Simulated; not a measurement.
# Gd2Bi4O8I2, PBE: a self-consistent calculation at fixed positions

Program: an electronic-structure code (development build), plane waves with its own PAW datasets. The cell is strained, with displaced atoms. It was generated, and needn't be a real material.

## Input

Lengths are in Å, energies in eV and positions fractional. Keys for the starting density, mixing and convergence are left out.

```yaml
crystal:
  lattice:
    - [7.97007, 0.012661, -0.006519]
    - [0.006331, 3.999337, -0.014419]
    - [-0.007953, -0.035181, 9.835569]
  atoms:
    - { symbol: Gd, position: [0.020081, 0.960445, 0.008648] }
    - { symbol: Gd, position: [0.502947, 0.940492, 0.97844] }
    - { symbol: Bi, position: [0.226504, 0.466831, 0.748188] }
    - { symbol: Bi, position: [0.749239, 0.517271, 0.741338] }
    - { symbol: Bi, position: [0.235854, 0.500609, 0.253496] }
    - { symbol: Bi, position: [0.723537, 0.543579, 0.242566] }
    - { symbol: O, position: [0.261298, 0.999696, 0.855031] }
    - { symbol: O, position: [0.739755, 0.983177, 0.844463] }
    - { symbol: O, position: [0.02106, 0.483569, 0.881954] }
    - { symbol: O, position: [0.515939, 0.459869, 0.84498] }
    - { symbol: O, position: [0.240309, 0.970854, 0.131894] }
    - { symbol: O, position: [0.751903, 0.031655, 0.119486] }
    - { symbol: O, position: [0.007187, 0.453674, 0.15322] }
    - { symbol: O, position: [0.489489, 0.512888, 0.159826] }
    - { symbol: I, position: [0.988104, 0.934413, 0.508297] }
    - { symbol: I, position: [0.515553, 0.047887, 0.49931] }
kpoints:
  mp_grid: { grid: [3, 5, 2], shift: [0.5, 0.5, 0.0] }
magnetization:
  spin_polarized: false
scf:
  occupations: { method: fermi_dirac }
  lower_state_search: "off"
hamiltonian:
  pseudopotentials: { kind: paw }
  xc: pbe
basis:
  ecutwfc: 420
```

## Result

- Free energy: -87809.2370 eV per cell, -5488.0773 eV per atom (its zero depends on the PAW datasets)
- Energy extrapolated to zero smearing: -87808.4973 eV per cell
- Valence electrons: 178
- k-points at the start of the run: 16
- Spin: not polarised

Electrons near each atom are the smooth valence density's integral over a sphere (radii in Å: Gd 1.40, Bi 1.40, O 0.95, I 1.40). The spheres may overlap, only waves up to 11 Å⁻¹ are summed, and the values aren't ionic charges.

| Atom | Electrons |
|---|---|
| Gd 1 | 15.94 |
| Gd 2 | 15.85 |
| Bi 3 | 12.73 |
| Bi 4 | 12.74 |
| Bi 5 | 12.77 |
| Bi 6 | 12.73 |
| O 7 | 5.68 |
| O 8 | 5.67 |
| O 9 | 5.68 |
| O 10 | 5.67 |
| O 11 | 5.68 |
| O 12 | 5.61 |
| O 13 | 5.68 |
| O 14 | 5.71 |
| I 15 | 15.10 |
| I 16 | 15.10 |

Long-wave Fourier components of the smooth valence density, as its integral over the cell times exp(-iG·r), in electrons:

| h k l | d, Å | Re | Im |
|---|---|---|---|
| 0 0 1 | 9.835 | 30.1 | 2.34 |
| 1 0 0 | 7.970 | 0.40 | 0.16 |
| 1 0 -1 | 6.197 | 2.37 | -3.39 |
| 1 0 1 | 6.187 | -0.59 | -5.50 |
| 0 0 2 | 4.918 | 1.01 | -1.20 |
| 1 0 -2 | 4.188 | 0.57 | 8.12 |
| 1 0 2 | 4.182 | 4.60 | -6.18 |
| 0 1 0 | 3.999 | 8.77 | 8.46 |
| 2 0 0 | 3.985 | 10.9 | -14.8 |
| 0 1 -1 | 3.714 | -0.30 | 1.56 |
| 0 1 1 | 3.695 | 5.48 | 8.06 |
| 2 0 -1 | 3.695 | 0.85 | -4.12 |
| 2 0 1 | 3.691 | -0.35 | -5.40 |
| 1 1 0 | 3.579 | -4.56 | 6.34 |

This state isn't known to be the ground state.
